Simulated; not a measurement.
# Tl4Na2, PBE: a self-consistent calculation at fixed positions

Program: an electronic-structure code (development build), plane waves with its own PAW datasets. The cell is a slab in vacuum. It was generated, and needn't be a real material.

## Input

Lengths are in Å, energies in eV and positions fractional. Keys for the starting density, mixing and convergence are left out.

```yaml
crystal:
  lattice:
    - [5.03338, 0.0, 0.0]
    - [0.036611, -3.293224, 0.0]
    - [0.0, 0.0, 21.278121]
  atoms:
    - { symbol: Tl, position: [0.59409, 0.462471, 0.104906] }
    - { symbol: Tl, position: [0.138834, 0.46561, 0.318198] }
    - { symbol: Tl, position: [0.08667, 0.509546, 0.174677] }
    - { symbol: Tl, position: [0.61038, 0.483471, 0.386056] }
    - { symbol: Na, position: [0.061938, 0.021468, 0.038484] }
    - { symbol: Na, position: [0.594181, 0.990695, 0.246039] }
kpoints:
  mp_grid: { grid: [4, 6, 1], shift: [0.5, 0.5, 0.0] }
magnetization:
  spin_polarized: false
scf:
  occupations: { method: methfessel_paxton, width: 0.0702 }
  lower_state_search: "off"
hamiltonian:
  pseudopotentials: { kind: paw }
  xc: pbe
basis:
  ecutwfc: 420
```

## Result

- Free energy: -48748.7873 eV per cell, -8124.7979 eV per atom (its zero depends on the PAW datasets)
- Energy extrapolated to zero smearing: -48748.7873 eV per cell
- Valence electrons: 70
- k-points at the start of the run: 12
- Spin: not polarised

Electrons near each atom are the smooth valence density's integral over a sphere (radii in Å: Tl 1.40, Na 1.40). The spheres may overlap, only waves up to 11 Å⁻¹ are summed, and the values aren't ionic charges.

| Atom | Electrons |
|---|---|
| Tl 1 | 11.34 |
| Tl 2 | 11.35 |
| Tl 3 | 11.36 |
| Tl 4 | 11.30 |
| Na 5 | 8.25 |
| Na 6 | 8.31 |

Long-wave Fourier components of the smooth valence density, as its integral over the cell times exp(-iG·r), in electrons:

| h k l | d, Å | Re | Im |
|---|---|---|---|
| 0 0 1 | 21.278 | 9.82 | -50.4 |
| 0 0 2 | 10.639 | -11.4 | -4.94 |
| 0 0 3 | 7.093 | 6.92 | -12.4 |
| 0 0 4 | 5.319 | -11.5 | -8.43 |
| 1 0 0 | 5.033 | -0.39 | 0.58 |
| 1 0 1 | 4.898 | 6.79 | -0.90 |
| 1 0 -1 | 4.898 | 7.49 | -3.64 |
| 1 0 2 | 4.550 | 0.05 | -1.36 |
| 1 0 -2 | 4.550 | 1.07 | 7.76 |
| 0 0 5 | 4.256 | 1.42 | 2.45 |
| 1 0 3 | 4.105 | 8.73 | 1.63 |
| 1 0 -3 | 4.105 | -3.56 | -8.01 |
| 1 0 4 | 3.656 | 2.90 | -7.42 |
| 1 0 -4 | 3.656 | 11.0 | -1.43 |

This state isn't known to be the ground state.
